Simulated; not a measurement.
# B2Lu, a composed functional: a self-consistent calculation at fixed positions

Program: an electronic-structure code (development build), plane waves with its own PAW datasets. The cell is a known structure type with other elements put in, at an estimated volume, with no exact symmetry. It was generated, and needn't be a real material.

## Input

Lengths are in Å, energies in eV and positions fractional. Keys for the starting density, mixing and convergence are left out.

```yaml
crystal:
  lattice:
    - [3.22010596, -0.00087658, 0.01722808]
    - [-1.61081235, 2.78735616, -0.03831413]
    - [0.01968051, -0.03917669, 3.64925226]
  atoms:
    - { symbol: B, position: [0.307513, 0.674286, 0.543596] }
    - { symbol: B, position: [0.679878, 0.326438, 0.499702] }
    - { symbol: Lu, position: [0.010061, 0.981976, 0.963703] }
kpoints:
  mp_grid: { grid: [6, 6, 5], shift: [0.5, 0.0, 0.0] }
magnetization:
  spin_polarized: false
scf:
  occupations: { method: fermi_dirac }
  lower_state_search: "off"
hamiltonian:
  pseudopotentials: { kind: paw }
  xc: { exchange: { rpw86: 0.24, slater: 0.76 }, correlation: pbesol }
basis:
  ecutwfc: 420
```

## Result

- Free energy: -14819.2900 eV per cell, -4939.7633 eV per atom (its zero depends on the PAW datasets)
- Energy extrapolated to zero smearing: -14819.2733 eV per cell
- Valence electrons: 31
- k-points at the start of the run: 90
- Spin: not polarised

Electrons near each atom are the smooth valence density's integral over a sphere (radii in Å: B 1.15, Lu 1.40). The spheres may overlap, only waves up to 11 Å⁻¹ are summed, and the values aren't ionic charges.

| Atom | Electrons |
|---|---|
| B 1 | 3.15 |
| B 2 | 3.09 |
| Lu 3 | 23.39 |

Long-wave Fourier components of the smooth valence density, as the integral over the cell of the density times exp(-iG·r), in electrons:

| h k l | d, Å | Re | Im |
|---|---|---|---|
| 0 0 1 | 3.648 | 15.1 | 4.87 |
| 1 -1 0 | 2.788 | 14.6 | -2.96 |
| 1 0 0 | 2.788 | 15.4 | -1.09 |
| 0 1 0 | 2.786 | 15.2 | 1.88 |
| 0 1 -1 | 2.238 | 14.7 | -1.46 |
| 1 -1 1 | 2.237 | 14.7 | 0.62 |
| 1 0 -1 | 2.217 | 13.5 | -3.87 |
| 1 0 1 | 2.214 | 14.3 | 2.17 |
| 1 -1 -1 | 2.194 | 13.6 | -5.14 |
| 0 1 1 | 2.192 | 13.3 | 4.47 |
| 0 0 2 | 1.824 | 10.6 | 4.74 |
| 2 -1 0 | 1.610 | 9.43 | -2.24 |
| 1 -2 0 | 1.609 | 9.33 | -2.69 |
| 1 1 0 | 1.609 | 9.65 | 0.48 |

This state isn't known to be the ground state.
